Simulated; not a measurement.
# Ag2S5Ta2, a composed functional: a self-consistent calculation at fixed positions

Program: an electronic-structure code (development build), plane waves with its own PAW datasets. The cell is a crystal's, with a point defect. It was generated, and needn't be a real material.

## Input

Lengths are in Å, energies in eV and positions fractional. Keys for the starting density, mixing and convergence are left out.

```yaml
crystal:
  lattice:
    - [3.205667, 0.06659, -0.127202]
    - [1.464142, -6.83409, -0.077431]
    - [0.291998, -0.015243, -7.768962]
  atoms:
    - { symbol: Ag, position: [0.995082, 0.983595, 0.728712] }
    - { symbol: Ag, position: [0.965246, 0.995113, 0.254716] }
    - { symbol: S, position: [0.876457, 0.213982, 0.022958] }
    - { symbol: S, position: [0.674363, 0.668583, 0.832884] }
    - { symbol: S, position: [0.275914, 0.376093, 0.327551] }
    - { symbol: Ta, position: [0.275001, 0.444842, 0.997044] }
    - { symbol: Ta, position: [0.747216, 0.533916, 0.511191] }
    - { symbol: S, position: [0.677078, 0.674416, 0.186365] }
    - { symbol: S, position: [0.296624, 0.363772, 0.676854] }
kpoints:
  mp_grid: { grid: [6, 3, 3], shift: [0.5, 0.5, 0.0] }
magnetization:
  spin_polarized: false
scf:
  occupations: { method: gaussian, width: 0.0146 }
  lower_state_search: "off"
hamiltonian:
  pseudopotentials: { kind: paw }
  xc:
    exchange: { pbe: { weight: 1.0, kappa: 0.729, mu: 0.1653 } }
    correlation: pbe
total_charge: 1
basis:
  ecutwfc: 420
```

## Result

- Free energy: -39266.2792 eV per cell, -4362.9199 eV per atom (its zero depends on the PAW datasets)
- Energy extrapolated to zero smearing: -39266.2790 eV per cell
- Valence electrons: 93
- k-points at the start of the run: 27
- Spin: not polarised

Electrons near each atom are the smooth valence density's integral over a sphere (radii in Å: Ag 1.40, S 1.32, Ta 1.40). The spheres may overlap, only waves up to 11 Å⁻¹ are summed, and the values aren't ionic charges.

| Atom | Electrons |
|---|---|
| Ag 1 | 17.76 |
| Ag 2 | 17.91 |
| S 3 | 5.72 |
| S 4 | 5.36 |
| S 5 | 5.51 |
| Ta 6 | 11.46 |
| Ta 7 | 11.34 |
| S 8 | 5.26 |
| S 9 | 5.55 |

Long-wave Fourier components of the smooth valence density, as its integral over the cell times exp(-iG·r), in electrons:

| h k l | d, Å | Re | Im |
|---|---|---|---|
| 0 0 1 | 7.751 | 2.29 | -0.10 |
| 0 1 0 | 6.863 | 2.64 | -2.57 |
| 0 1 1 | 5.155 | -1.71 | -4.50 |
| 0 1 -1 | 5.122 | 0.98 | -2.41 |
| 0 0 2 | 3.876 | -17.3 | -4.25 |
| 0 2 0 | 3.432 | 33.1 | 5.07 |
| 0 1 2 | 3.384 | -36.5 | -9.20 |
| 0 1 -2 | 3.365 | -35.1 | -3.66 |
| 0 2 1 | 3.145 | -8.86 | 1.44 |
| 1 0 0 | 3.142 | 22.8 | 4.75 |
| 0 2 -1 | 3.130 | -4.93 | 0.58 |
| 1 1 0 | 3.085 | 18.8 | 3.56 |
| 1 0 1 | 2.990 | 0.76 | -7.23 |
| 1 1 1 | 2.945 | 1.55 | 7.11 |

This state isn't known to be the ground state.
